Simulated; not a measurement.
# YbIn2O8K3, PBE: a self-consistent calculation at fixed positions

Program: an electronic-structure code (development build), plane waves with its own PAW datasets. The cell is a known structure type with other elements put in, then strained and with its atoms displaced. It was generated, and needn't be a real material.

## Input

Lengths are in Å, energies in eV and positions fractional. Keys for the starting density, mixing and convergence are left out.

```yaml
crystal:
  lattice:
    - [6.203965, 0.0258, 0.054944]
    - [-3.079639, 5.270822, -0.130553]
    - [0.07115, -0.154135, 7.834802]
  atoms:
    - { symbol: Yb, position: [0.001856, 0.008095, 0.469302] }
    - { symbol: In, position: [0.628186, 0.329665, 0.746899] }
    - { symbol: In, position: [0.344756, 0.679915, 0.262393] }
    - { symbol: O, position: [0.664752, 0.336738, 0.968367] }
    - { symbol: O, position: [0.361926, 0.679749, 0.045917] }
    - { symbol: K, position: [0.664862, 0.334469, 0.298206] }
    - { symbol: K, position: [0.353405, 0.655769, 0.709584] }
    - { symbol: K, position: [0.967925, 0.98628, 0.987922] }
    - { symbol: O, position: [0.348749, 0.163309, 0.666363] }
    - { symbol: O, position: [0.803154, 0.178055, 0.686181] }
    - { symbol: O, position: [0.864024, 0.675641, 0.670586] }
    - { symbol: O, position: [0.184311, 0.347096, 0.321375] }
    - { symbol: O, position: [0.204291, 0.845129, 0.328896] }
    - { symbol: O, position: [0.681749, 0.818409, 0.309949] }
kpoints:
  mp_grid: { grid: [4, 4, 3], shift: [0.0, 0.0, 0.5] }
magnetization:
  spin_polarized: false
scf:
  occupations: { method: fermi_dirac }
  lower_state_search: "off"
hamiltonian:
  pseudopotentials: { kind: paw }
  xc: pbe
basis:
  ecutwfc: 420
```

## Result

- Free energy: -34131.0587 eV per cell, -2437.9328 eV per atom (its zero depends on the PAW datasets)
- Energy extrapolated to zero smearing: -34130.7647 eV per cell
- Valence electrons: 125
- k-points at the start of the run: 26
- Spin: not polarised

Electrons near each atom are the smooth valence density's integral over a sphere (radii in Å: Yb 1.40, In 1.40, O 0.95, K 1.40). The spheres may overlap, only waves up to 11 Å⁻¹ are summed, and the values aren't ionic charges.

| Atom | Electrons |
|---|---|
| Yb 1 | 22.07 |
| In 2 | 13.81 |
| In 3 | 13.82 |
| O 4 | 5.63 |
| O 5 | 5.69 |
| K 6 | 7.84 |
| K 7 | 7.82 |
| K 8 | 7.79 |
| O 9 | 5.85 |
| O 10 | 5.64 |
| O 11 | 5.54 |
| O 12 | 5.70 |
| O 13 | 5.81 |
| O 14 | 5.71 |

Long-wave Fourier components of the smooth valence density, as its integral over the cell times exp(-iG·r), in electrons:

| h k l | d, Å | Re | Im |
|---|---|---|---|
| 0 0 1 | 7.829 | -23.5 | -4.32 |
| 1 0 0 | 5.370 | 3.85 | 0.67 |
| 1 -1 0 | 5.328 | 11.9 | -0.36 |
| 0 1 0 | 5.280 | 10.4 | 0.22 |
| 1 -1 1 | 4.479 | 1.03 | -1.19 |
| 0 1 -1 | 4.460 | -34.5 | 4.96 |
| 1 0 -1 | 4.437 | -2.31 | 7.23 |
| 1 0 1 | 4.420 | -33.3 | -0.54 |
| 1 -1 -1 | 4.334 | -34.2 | 4.47 |
| 0 1 1 | 4.300 | -0.16 | -2.12 |
| 0 0 2 | 3.915 | -14.7 | 8.04 |
| 1 -1 2 | 3.209 | 25.2 | 7.34 |
| 0 1 -2 | 3.206 | 24.8 | -7.38 |
| 1 0 -2 | 3.170 | 28.8 | -6.12 |

This state isn't known to be the ground state.
